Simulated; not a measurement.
# Ge4Ag4Pd4, r2SCAN: a self-consistent calculation at fixed positions

Program: an electronic-structure code (development build), plane waves with its own PAW datasets. The cell is a known structure type with other elements put in, then strained and with its atoms displaced. It was generated, and needn't be a real material.

## Input

Lengths are in Å, energies in eV and positions fractional. Keys for the starting density, mixing and convergence are left out.

```yaml
crystal:
  lattice:
    - [5.810815, 0.011693, -0.092879]
    - [0.011804, 5.840499, -0.004313]
    - [-0.092523, -0.004256, 5.769396]
  atoms:
    - { symbol: Ge, position: [0.390366, 0.122641, 0.611762] }
    - { symbol: Ge, position: [0.62727, 0.872425, 0.144345] }
    - { symbol: Ge, position: [0.107877, 0.113137, 0.094864] }
    - { symbol: Ge, position: [0.887286, 0.85498, 0.617751] }
    - { symbol: Ag, position: [0.989498, 0.773912, 0.967669] }
    - { symbol: Ag, position: [0.004502, 0.228182, 0.508342] }
    - { symbol: Ag, position: [0.482159, 0.734097, 0.508012] }
    - { symbol: Ag, position: [0.496678, 0.263348, 0.003884] }
    - { symbol: Pd, position: [0.641541, 0.379431, 0.384964] }
    - { symbol: Pd, position: [0.388318, 0.616421, 0.882148] }
    - { symbol: Pd, position: [0.873924, 0.377867, 0.868779] }
    - { symbol: Pd, position: [0.114514, 0.615103, 0.362544] }
kpoints:
  mp_grid: { grid: [3, 3, 3], shift: [0.0, 0.0, 0.0] }
magnetization:
  spin_polarized: false
scf:
  occupations: { method: gaussian, width: 0.1022 }
  lower_state_search: "off"
hamiltonian:
  pseudopotentials: { kind: paw }
  xc: r2scan
basis:
  ecutwfc: 500
```

## Result

- Free energy: -75561.2064 eV per cell, -6296.7672 eV per atom (its zero depends on the PAW datasets)
- Energy extrapolated to zero smearing: -75561.1876 eV per cell
- Valence electrons: 204
- k-points at the start of the run: 14
- Spin: not polarised

Electrons near each atom are the smooth valence density's integral over a sphere (radii in Å: Ge 1.40, Ag 1.40, Pd 1.40). The spheres may overlap, only waves up to 11 Å⁻¹ are summed, and the values aren't ionic charges.

| Atom | Electrons |
|---|---|
| Ge 1 | 13.11 |
| Ge 2 | 13.04 |
| Ge 3 | 13.24 |
| Ge 4 | 13.42 |
| Ag 5 | 18.88 |
| Ag 6 | 18.70 |
| Ag 7 | 18.77 |
| Ag 8 | 18.76 |
| Pd 9 | 17.62 |
| Pd 10 | 17.63 |
| Pd 11 | 17.57 |
| Pd 12 | 17.51 |

Long-wave Fourier components of the smooth valence density, as its integral over the cell times exp(-iG·r), in electrons:

| h k l | d, Å | Re | Im |
|---|---|---|---|
| 0 1 0 | 5.840 | -10.5 | 1.08 |
| 1 0 0 | 5.809 | 1.87 | 2.61 |
| 0 0 1 | 5.767 | -0.77 | 4.14 |
| 1 0 -1 | 4.160 | -0.10 | -2.80 |
| 1 1 0 | 4.127 | 12.4 | -0.98 |
| 1 -1 0 | 4.110 | 0.92 | -2.08 |
| 0 1 -1 | 4.106 | 1.44 | -0.39 |
| 0 1 1 | 4.101 | 0.40 | -0.95 |
| 1 0 1 | 4.029 | 1.72 | 2.51 |
| 1 1 -1 | 3.394 | -2.00 | 19.4 |
| 1 -1 -1 | 3.382 | 5.47 | -21.9 |
| 1 1 1 | 3.319 | 5.73 | 22.8 |
| 1 -1 1 | 3.313 | 6.48 | -15.9 |
| 0 2 0 | 2.920 | -45.3 | -0.11 |

This state isn't known to be the ground state.
